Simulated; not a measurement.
# Na2SiMn3Ho3, PBE: a self-consistent calculation at fixed positions

Program: an electronic-structure code (development build), plane waves with its own PAW datasets. The cell is a known structure type with other elements put in, at an estimated volume. It was generated, and needn't be a real material.

## Input

Lengths are in Å, energies in eV and positions fractional. Keys for the starting density, mixing and convergence are left out.

```yaml
crystal:
  lattice:
    - [3.53623198, 6.12493421, 0.0]
    - [-3.53623198, 6.12493421, 0.0]
    - [0.0, 0.0, 4.31742231]
  atoms:
    - { symbol: Na, position: [0.3333, 0.3334, 0.0] }
    - { symbol: Na, position: [0.6667, 0.6666, 0.0] }
    - { symbol: Si, position: [0.0, 0.0, 0.5] }
    - { symbol: Mn, position: [0.237, 0.763, 0.0] }
    - { symbol: Mn, position: [0.763, 0.0, 0.0] }
    - { symbol: Mn, position: [0.0, 0.237, 0.0] }
    - { symbol: Ho, position: [0.567, 0.433, 0.5] }
    - { symbol: Ho, position: [0.433, 0.0, 0.5] }
    - { symbol: Ho, position: [0.0, 0.567, 0.5] }
kpoints:
  mp_grid: { grid: [3, 3, 4], shift: [0.0, 0.0, 0.5] }
magnetization:
  spin_polarized: true
scf:
  occupations: { method: fermi_dirac, width: 0.0693 }
hamiltonian:
  pseudopotentials: { kind: paw }
  xc: pbe
basis:
  ecutwfc: 420
```

## Result

- Free energy: -49258.6974 eV per cell, -5473.1886 eV per atom (its zero depends on the PAW datasets)
- Energy extrapolated to zero smearing: -49258.5442 eV per cell
- Valence electrons: 130
- k-points at the start of the run: 8
- Spin: collinear
- Total spin moment of the cell: about 21.6 μB

Electrons near each atom are the smooth valence density's integral over a sphere (radii in Å: Na 1.40, Si 1.40, Mn 1.40, Ho 1.40). The spheres may overlap, only waves up to 11 Å⁻¹ are summed, and the values aren't ionic charges. The spin moments are the program's own, from other spheres that don't overlap.

| Atom | Electrons | Spin moment, μB |
|---|---|---|
| Na 1 | 8.71 | 0.01 |
| Na 2 | 8.71 | 0.01 |
| Si 3 | 3.22 | -0.09 |
| Mn 4 | 14.12 | 3.57 |
| Mn 5 | 14.12 | 3.57 |
| Mn 6 | 14.12 | 3.57 |
| Ho 7 | 18.92 | 3.46 |
| Ho 8 | 18.92 | 3.46 |
| Ho 9 | 18.92 | 3.46 |

Long-wave Fourier components of the smooth valence density, as its integral over the cell times exp(-iG·r), in electrons:

| h k l | d, Å | Re | Im |
|---|---|---|---|
| 1 0 0 | 6.125 | -4.60 | 0.00 |
| 1 1 0 | 6.125 | -4.60 | 0.00 |
| 0 1 0 | 6.125 | -4.61 | 0.00 |
| 0 0 1 | 4.317 | 0.58 | 0.00 |
| 2 1 0 | 3.536 | -11.0 | 2.63 |
| 1 -1 0 | 3.536 | -11.0 | -2.63 |
| 1 2 0 | 3.536 | -11.0 | -2.63 |
| 1 0 1 | 3.529 | 16.8 | 0.00 |
| 1 0 -1 | 3.529 | 16.8 | 0.00 |
| 1 1 1 | 3.529 | 16.8 | 0.00 |
| 1 1 -1 | 3.529 | 16.8 | 0.00 |
| 0 1 1 | 3.529 | 16.8 | 0.00 |
| 0 1 -1 | 3.529 | 16.8 | 0.00 |
| 2 0 0 | 3.062 | 16.1 | 0.00 |

A later search on this cell and these settings reached a state 1.5 meV per atom lower, so the state above isn't the ground state. An open f shell has many self-consistent states, and a run often ends in a higher one.
